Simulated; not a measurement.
# Nb4O5SeK, PBE: a self-consistent calculation at fixed positions

Program: an electronic-structure code (development build), plane waves with its own PAW datasets. The cell is a known structure type with other elements put in, then strained and with its atoms displaced. It was generated, and needn't be a real material.

## Input

Lengths are in Å, energies in eV and positions fractional. Keys for the starting density, mixing and convergence are left out.

```yaml
crystal:
  lattice:
    - [4.283708, -0.01484, 0.004598]
    - [-0.01484, 4.292867, -0.001675]
    - [0.009271, -0.003378, 8.664829]
  atoms:
    - { symbol: Nb, position: [0.500845, 0.011432, 0.001963] }
    - { symbol: Nb, position: [0.987761, 0.52539, 0.017191] }
    - { symbol: O, position: [0.042102, 0.991095, 0.991179] }
    - { symbol: Nb, position: [0.534295, 0.534748, 0.230698] }
    - { symbol: Nb, position: [0.481207, 0.489924, 0.767923] }
    - { symbol: Se, position: [0.484, 0.470818, 0.498996] }
    - { symbol: O, position: [0.002453, 0.494105, 0.256611] }
    - { symbol: O, position: [0.454376, 0.01865, 0.260001] }
    - { symbol: O, position: [0.016282, 0.427585, 0.727019] }
    - { symbol: O, position: [0.540899, 0.993132, 0.734059] }
    - { symbol: K, position: [0.990954, 0.968195, 0.476046] }
kpoints:
  mp_grid: { grid: [4, 4, 2], shift: [0.5, 0.0, 0.5] }
magnetization:
  spin_polarized: false
scf:
  occupations: { method: fermi_dirac }
  lower_state_search: "off"
hamiltonian:
  pseudopotentials: { kind: paw }
  xc: pbe
basis:
  ecutwfc: 420
```

## Result

- Free energy: -28058.7691 eV per cell, -2550.7972 eV per atom (its zero depends on the PAW datasets)
- Energy extrapolated to zero smearing: -28058.7143 eV per cell
- Valence electrons: 107
- k-points at the start of the run: 16
- Spin: not polarised

Electrons near each atom are the smooth valence density's integral over a sphere (radii in Å: Nb 1.40, O 0.95, Se 1.40, K 1.40). The spheres may overlap, only waves up to 11 Å⁻¹ are summed, and the values aren't ionic charges.

| Atom | Electrons |
|---|---|
| Nb 1 | 11.57 |
| Nb 2 | 11.59 |
| O 3 | 5.76 |
| Nb 4 | 11.62 |
| Nb 5 | 11.47 |
| Se 6 | 15.47 |
| O 7 | 5.69 |
| O 8 | 5.63 |
| O 9 | 5.58 |
| O 10 | 5.59 |
| K 11 | 7.93 |

Long-wave Fourier components of the smooth valence density, as its integral over the cell times exp(-iG·r), in electrons:

| h k l | d, Å | Re | Im |
|---|---|---|---|
| 0 0 1 | 8.665 | 6.76 | -2.46 |
| 0 0 2 | 4.332 | 4.66 | -1.16 |
| 0 1 0 | 4.293 | -18.8 | -1.46 |
| 1 0 0 | 4.284 | -19.3 | -1.40 |
| 0 1 -1 | 3.848 | 5.47 | 1.92 |
| 0 1 1 | 3.845 | 13.2 | 3.34 |
| 1 0 1 | 3.843 | 9.51 | -1.05 |
| 1 0 -1 | 3.837 | 8.11 | 2.00 |
| 0 1 -2 | 3.050 | 10.8 | -2.48 |
| 1 0 2 | 3.049 | 11.5 | -1.29 |
| 0 1 2 | 3.048 | 10.8 | 4.96 |
| 1 0 -2 | 3.043 | 9.45 | -1.48 |
| 1 -1 0 | 3.043 | 3.95 | -2.56 |
| 1 1 0 | 3.022 | 1.83 | 1.32 |

This state isn't known to be the ground state.
